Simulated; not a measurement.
# Au3Ga3Mg3, a composed functional: a self-consistent calculation at fixed positions

Program: an electronic-structure code (development build), plane waves with its own PAW datasets. The cell is strained, with displaced atoms. It was generated, and needn't be a real material.

## Input

Lengths are in Å, energies in eV and positions fractional. Keys for the starting density, mixing and convergence are left out.

```yaml
crystal:
  lattice:
    - [7.245193, 0.000374, 0.008248]
    - [-3.622272, 6.275084, -0.005556]
    - [0.003776, -0.000757, 3.31471]
  atoms:
    - { symbol: Au, position: [0.00127, 0.000883, 0.968657] }
    - { symbol: Au, position: [0.324446, 0.675058, 0.501055] }
    - { symbol: Au, position: [0.662002, 0.338493, 0.506966] }
    - { symbol: Ga, position: [0.285436, 0.995375, 0.500585] }
    - { symbol: Ga, position: [0.718398, 0.709901, 0.485233] }
    - { symbol: Ga, position: [0.998351, 0.282086, 0.455088] }
    - { symbol: Mg, position: [0.620729, 0.017308, 0.986156] }
    - { symbol: Mg, position: [0.393347, 0.394073, 0.989694] }
    - { symbol: Mg, position: [0.009643, 0.616689, 0.990642] }
kpoints:
  mp_grid: { grid: [3, 3, 5], shift: [0.0, 0.0, 0.0] }
magnetization:
  spin_polarized: false
scf:
  occupations: { method: fermi_dirac }
  lower_state_search: "off"
hamiltonian:
  pseudopotentials: { kind: paw }
  xc:
    exchange: { pbe: { weight: 1.0, kappa: 1.286, mu: 0.2344 } }
    correlation: lyp
basis:
  ecutwfc: 420
```

## Result

- Free energy: -56684.5676 eV per cell, -6298.2853 eV per atom (its zero depends on the PAW datasets)
- Energy extrapolated to zero smearing: -56684.5090 eV per cell
- Valence electrons: 126
- k-points at the start of the run: 23
- Spin: not polarised

Electrons near each atom are the smooth valence density's integral over a sphere (radii in Å: Au 1.40, Ga 1.40, Mg 1.40). The spheres may overlap, only waves up to 11 Å⁻¹ are summed, and the values aren't ionic charges.

| Atom | Electrons |
|---|---|
| Au 1 | 18.14 |
| Au 2 | 18.10 |
| Au 3 | 18.13 |
| Ga 4 | 12.26 |
| Ga 5 | 12.20 |
| Ga 6 | 12.19 |
| Mg 7 | 9.06 |
| Mg 8 | 9.06 |
| Mg 9 | 9.10 |

Long-wave Fourier components of the smooth valence density, as its integral over the cell times exp(-iG·r), in electrons:

| h k l | d, Å | Re | Im |
|---|---|---|---|
| 0 1 0 | 6.275 | 1.95 | 0.31 |
| 1 0 0 | 6.275 | 2.64 | -0.60 |
| 1 -1 0 | 6.274 | 0.51 | -2.18 |
| 1 1 0 | 3.623 | 19.3 | -5.31 |
| 1 -2 0 | 3.623 | 14.1 | -3.38 |
| 2 -1 0 | 3.623 | 16.8 | 10.7 |
| 0 0 1 | 3.315 | -19.2 | 1.18 |
| 0 2 0 | 3.138 | 1.67 | -1.11 |
| 2 0 0 | 3.138 | 0.98 | -1.76 |
| 2 -2 0 | 3.137 | 4.54 | -2.15 |
| 1 -1 1 | 2.933 | 17.0 | 2.93 |
| 1 0 1 | 2.933 | 14.5 | -0.46 |
| 0 1 -1 | 2.932 | 15.0 | -4.06 |
| 0 1 1 | 2.930 | 12.5 | 1.22 |

This state isn't known to be the ground state.
